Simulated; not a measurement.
# Tl4Ca2Cd8, r2SCAN: a self-consistent calculation at fixed positions

Program: an electronic-structure code (development build), plane waves with its own PAW datasets. The cell is a known structure type with other elements put in, then strained and with its atoms displaced. It was generated, and needn't be a real material.

## Input

Lengths are in Å, energies in eV and positions fractional. Keys for the starting density, mixing and convergence are left out.

```yaml
crystal:
  lattice:
    - [3.877257, 0.005886, 0.000585]
    - [1.928874, -6.438555, -0.001383]
    - [-0.001845, -0.003186, -12.21422]
  atoms:
    - { symbol: Tl, position: [0.359282, 0.267123, 0.933238] }
    - { symbol: Tl, position: [0.646722, 0.732164, 0.427551] }
    - { symbol: Tl, position: [0.621297, 0.719558, 0.069824] }
    - { symbol: Tl, position: [0.353226, 0.272309, 0.578123] }
    - { symbol: Ca, position: [0.090293, 0.776956, 0.745904] }
    - { symbol: Ca, position: [0.882726, 0.219008, 0.255865] }
    - { symbol: Cd, position: [0.269349, 0.427079, 0.371516] }
    - { symbol: Cd, position: [0.714303, 0.57229, 0.871473] }
    - { symbol: Cd, position: [0.71029, 0.569065, 0.628304] }
    - { symbol: Cd, position: [0.289396, 0.42567, 0.12726] }
    - { symbol: Cd, position: [0.99199, 0.000216, 0.989495] }
    - { symbol: Cd, position: [0.003498, 0.995678, 0.504709] }
    - { symbol: Cd, position: [0.46703, 0.079353, 0.743683] }
    - { symbol: Cd, position: [0.534533, 0.914194, 0.248635] }
kpoints:
  mp_grid: { grid: [5, 3, 2], shift: [0.0, 0.0, 0.0] }
magnetization:
  spin_polarized: false
scf:
  occupations: { method: fermi_dirac }
  lower_state_search: "off"
hamiltonian:
  pseudopotentials: { kind: paw }
  xc: r2scan
basis:
  ecutwfc: 500
```

## Result

- Free energy: -115614.7151 eV per cell, -8258.1939 eV per atom (its zero depends on the PAW datasets)
- Energy extrapolated to zero smearing: -115614.6290 eV per cell
- Valence electrons: 232
- k-points at the start of the run: 16
- Spin: not polarised

Electrons near each atom are the smooth valence density's integral over a sphere (radii in Å: Tl 1.40, Ca 1.40, Cd 1.40). The spheres may overlap, only waves up to 11 Å⁻¹ are summed, and the values aren't ionic charges.

| Atom | Electrons |
|---|---|
| Tl 1 | 11.63 |
| Tl 2 | 11.64 |
| Tl 3 | 11.62 |
| Tl 4 | 11.69 |
| Ca 5 | 8.75 |
| Ca 6 | 8.72 |
| Cd 7 | 18.97 |
| Cd 8 | 18.98 |
| Cd 9 | 19.00 |
| Cd 10 | 19.00 |
| Cd 11 | 18.90 |
| Cd 12 | 18.90 |
| Cd 13 | 19.12 |
| Cd 14 | 19.08 |

Long-wave Fourier components of the smooth valence density, as its integral over the cell times exp(-iG·r), in electrons:

| h k l | d, Å | Re | Im |
|---|---|---|---|
| 0 0 1 | 12.214 | -0.67 | 2.12 |
| 0 1 0 | 6.441 | -0.53 | 0.45 |
| 0 0 2 | 6.107 | 7.43 | -0.98 |
| 0 1 1 | 5.699 | -3.47 | 1.42 |
| 0 1 -1 | 5.697 | 1.45 | -2.10 |
| 0 1 2 | 4.433 | -0.31 | 0.73 |
| 0 1 -2 | 4.431 | 1.79 | -0.91 |
| 0 0 3 | 4.071 | 5.06 | 4.36 |
| 1 0 0 | 3.716 | -23.5 | 0.47 |
| 1 1 0 | 3.710 | -26.3 | -0.15 |
| 1 0 -1 | 3.555 | 15.1 | -0.60 |
| 1 0 1 | 3.555 | -19.5 | 1.78 |
| 1 1 -1 | 3.550 | -11.8 | -1.34 |
| 1 1 1 | 3.549 | 15.7 | 1.41 |

This state isn't known to be the ground state.
